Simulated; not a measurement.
# LaAg, r2SCAN with spin-orbit coupling: a self-consistent calculation at fixed positions

Program: an electronic-structure code (development build), plane waves with its own PAW datasets. The cell is a known structure type with other elements put in, at an estimated volume. It was generated, and needn't be a real material.

## Input

Lengths are in Å, energies in eV and positions fractional. Keys for the starting density, mixing and convergence are left out.

```yaml
crystal:
  lattice:
    - [0.0, 3.042507, 3.042507]
    - [3.042507, 0.0, 3.042507]
    - [3.042507, 3.042507, 0.0]
  atoms:
    - { symbol: La, position: [0.0, 0.0, 0.0] }
    - { symbol: Ag, position: [0.5, 0.5, 0.5] }
kpoints:
  mp_grid: { grid: [5, 5, 5], shift: [0.0, 0.0, 0.0] }
magnetization:
  noncollinear: true
  spin_orbit: true
scf:
  occupations: { method: fermi_dirac }
hamiltonian:
  pseudopotentials: { kind: paw_fr }
  xc: r2scan
basis:
  ecutwfc: 500
```

## Result

- Free energy: -13846.9189 eV per cell, -6923.4594 eV per atom (its zero depends on the PAW datasets)
- Energy extrapolated to zero smearing: -13846.8637 eV per cell
- Valence electrons: 30
- k-points at the start of the run: 10
- Spin: spinor wavefunctions, with every site's spin moment under 0.01 μB

Electrons near each atom are the smooth valence density's integral over a sphere (radii in Å: La 1.40, Ag 1.40). The spheres may overlap, only waves up to 11 Å⁻¹ are summed, and the values aren't ionic charges.

| Atom | Electrons |
|---|---|
| La 1 | 8.20 |
| Ag 2 | 18.25 |

Long-wave Fourier components of the smooth valence density, as the integral over the cell of the density times exp(-iG·r), in electrons:

| h k l | d, Å | Re | Im |
|---|---|---|---|
| 0 0 1 | 3.513 | -8.97 | 0.00 |
| 0 1 0 | 3.513 | -8.97 | 0.00 |
| 1 0 0 | 3.513 | -8.97 | 0.00 |
| 1 1 1 | 3.513 | -8.97 | 0.00 |
| 0 1 1 | 3.042 | 16.8 | 0.00 |
| 1 0 1 | 3.042 | 16.8 | 0.00 |
| 1 1 0 | 3.042 | 16.8 | 0.00 |
| 1 2 1 | 2.151 | 11.0 | 0.00 |
| 2 1 1 | 2.151 | 11.0 | 0.00 |
| 0 1 -1 | 2.151 | 11.0 | 0.00 |
| 1 0 -1 | 2.151 | 11.0 | 0.00 |
| 1 1 2 | 2.151 | 11.0 | 0.00 |
| 1 -1 0 | 2.151 | 11.0 | 0.00 |
| 0 1 2 | 1.835 | -6.33 | 0.00 |

This state isn't known to be the ground state.
